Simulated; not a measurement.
# S8W2CuLi2, r2SCAN: a self-consistent calculation at fixed positions

Program: an electronic-structure code (development build), plane waves with its own PAW datasets. The cell is a known structure type with other elements put in, at an estimated volume. It was generated, and needn't be a real material.

## Input

Lengths are in Å, energies in eV and positions fractional. Keys for the starting density, mixing and convergence are left out.

```yaml
crystal:
  lattice:
    - [6.079479, 0.0, 0.0]
    - [2.732308, 6.148427, 0.0]
    - [0.504006, 2.380151, 6.784221]
  atoms:
    - { symbol: S, position: [0.2779, 0.2686, 0.089] }
    - { symbol: S, position: [0.7221, 0.7314, 0.911] }
    - { symbol: W, position: [0.2732, 0.9619, 0.3385] }
    - { symbol: W, position: [0.7268, 0.0381, 0.6615] }
    - { symbol: Cu, position: [0.5, 0.5, 0.0] }
    - { symbol: S, position: [0.8479, 0.2218, 0.3494] }
    - { symbol: S, position: [0.1521, 0.7782, 0.6506] }
    - { symbol: Li, position: [0.943, 0.573, 0.236] }
    - { symbol: Li, position: [0.057, 0.427, 0.764] }
    - { symbol: S, position: [0.2377, 0.7505, 0.181] }
    - { symbol: S, position: [0.7623, 0.2495, 0.819] }
    - { symbol: S, position: [0.664, 0.7878, 0.4381] }
    - { symbol: S, position: [0.336, 0.2122, 0.5619] }
kpoints:
  mp_grid: { grid: [3, 3, 3], shift: [0.5, 0.5, 0.5] }
magnetization:
  spin_polarized: false
scf:
  occupations: { method: fermi_dirac }
  lower_state_search: "off"
hamiltonian:
  pseudopotentials: { kind: paw }
  xc: r2scan
basis:
  ecutwfc: 500
```

## Result

- Free energy: -35090.1418 eV per cell, -2699.2417 eV per atom (its zero depends on the PAW datasets)
- Energy extrapolated to zero smearing: -35090.0502 eV per cell
- Valence electrons: 101
- k-points at the start of the run: 14
- Spin: not polarised

Electrons near each atom are the smooth valence density's integral over a sphere (radii in Å: S 1.32, W 1.40, Cu 1.40, Li 1.40). The spheres may overlap, only waves up to 11 Å⁻¹ are summed, and the values aren't ionic charges.

| Atom | Electrons |
|---|---|
| S 1 | 5.47 |
| S 2 | 5.47 |
| W 3 | 12.72 |
| W 4 | 12.72 |
| Cu 5 | 18.35 |
| S 6 | 5.42 |
| S 7 | 5.42 |
| Li 8 | 2.78 |
| Li 9 | 2.78 |
| S 10 | 5.47 |
| S 11 | 5.47 |
| S 12 | 5.43 |
| S 13 | 5.43 |

Long-wave Fourier components of the smooth valence density, as its integral over the cell times exp(-iG·r), in electrons:

| h k l | d, Å | Re | Im |
|---|---|---|---|
| 0 0 1 | 6.784 | 3.13 | 0.00 |
| 0 1 0 | 5.802 | 3.25 | 0.00 |
| 1 0 0 | 5.540 | -16.4 | 0.00 |
| 0 1 1 | 5.375 | -26.6 | 0.00 |
| 1 1 0 | 5.200 | 14.3 | 0.00 |
| 1 1 1 | 4.671 | -4.19 | 0.00 |
| 1 0 -1 | 4.457 | 4.49 | 0.00 |
| 1 0 1 | 4.143 | -32.1 | 0.00 |
| 0 1 -1 | 3.828 | -33.5 | 0.00 |
| 1 1 -1 | 3.738 | 30.4 | 0.00 |
| 0 1 2 | 3.472 | -21.3 | 0.00 |
| 0 0 2 | 3.392 | 5.24 | 0.00 |
| 1 -1 0 | 3.379 | 6.45 | 0.00 |
| 1 -1 -1 | 3.361 | 30.3 | 0.00 |

This state isn't known to be the ground state.
